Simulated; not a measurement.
# Si2TmCo2, PBE +U: a self-consistent calculation at fixed positions

Program: an electronic-structure code (development build), plane waves with its own PAW datasets. The cell is a known structure type with other elements put in, at an estimated volume. It was generated, and needn't be a real material.

## Input

Lengths are in Å, energies in eV and positions fractional. Keys for the starting density, mixing and convergence are left out.

```yaml
crystal:
  lattice:
    - [0.0, 3.84862941, 0.0]
    - [3.84862941, 0.0, 0.0]
    - [1.9243152, 1.9243152, -4.75247497]
  atoms:
    - { symbol: Si, position: [0.377, 0.377, 0.246], spin: 0.0 }
    - { symbol: Si, position: [0.623, 0.623, 0.754], spin: 0.0 }
    - { symbol: Tm, position: [0.0, 0.0, 0.0], spin: 2.0 }
    - { symbol: Co, position: [0.75, 0.25, 0.5], spin: -3.0 }
    - { symbol: Co, position: [0.25, 0.75, 0.5], spin: 3.0 }
kpoints:
  mp_grid: { grid: [5, 5, 4], shift: [0.5, 0.5, 0.5] }
magnetization:
  spin_polarized: true
scf:
  occupations: { method: fermi_dirac }
hamiltonian:
  pseudopotentials: { kind: paw }
  xc: pbe
  hubbard:
    projectors: all-electron-ortho-atomic
    sites: [{ species: Co, l: d, u: 3.16, j: 0.56 }]
basis:
  ecutwfc: 420
```

## Result

- Free energy: -24435.3150 eV per cell, -4887.0630 eV per atom (its zero depends on the PAW datasets)
- Energy extrapolated to zero smearing: -24435.1998 eV per cell
- Valence electrons: 65
- k-points at the start of the run: 50 (the crystal's symmetry wasn't imposed)
- Spin: collinear
- Total spin moment of the cell: about 1.5 μB

Electrons near each atom are the smooth valence density's integral over a sphere (radii in Å: Si 1.40, Tm 1.40, Co 1.39). The spheres may overlap, only waves up to 11 Å⁻¹ are summed, and the values aren't ionic charges. The spin moments are the program's own, from other spheres that don't overlap.

| Atom | Electrons | Spin moment, μB |
|---|---|---|
| Si 1 | 3.93 | 0.00 |
| Si 2 | 3.93 | 0.00 |
| Tm 3 | 21.02 | 1.49 |
| Co 4 | 17.24 | -0.81 |
| Co 5 | 17.23 | 0.83 |

Long-wave Fourier components of the smooth valence density, as its integral over the cell times exp(-iG·r), in electrons:

| h k l | d, Å | Re | Im |
|---|---|---|---|
| 0 0 1 | 4.753 | -10.6 | 0.00 |
| 0 1 1 | 3.567 | 14.9 | 0.00 |
| 1 0 1 | 3.567 | 14.9 | 0.00 |
| 0 1 0 | 3.567 | 14.9 | 0.00 |
| 1 0 0 | 3.567 | 14.9 | 0.00 |
| 1 -1 0 | 2.721 | -7.62 | 0.00 |
| 1 1 1 | 2.721 | -7.62 | 0.00 |
| 0 1 2 | 2.446 | 14.4 | 0.00 |
| 1 0 2 | 2.446 | 14.4 | 0.00 |
| 0 1 -1 | 2.446 | 14.4 | 0.00 |
| 1 0 -1 | 2.446 | 14.4 | 0.00 |
| 0 0 2 | 2.376 | 34.3 | 0.00 |
| 1 1 2 | 2.362 | 35.2 | 0.00 |
| 1 -1 1 | 2.362 | 35.2 | 0.00 |

This state isn't known to be the ground state. An open f shell has many self-consistent states, and a run often ends in a higher one.
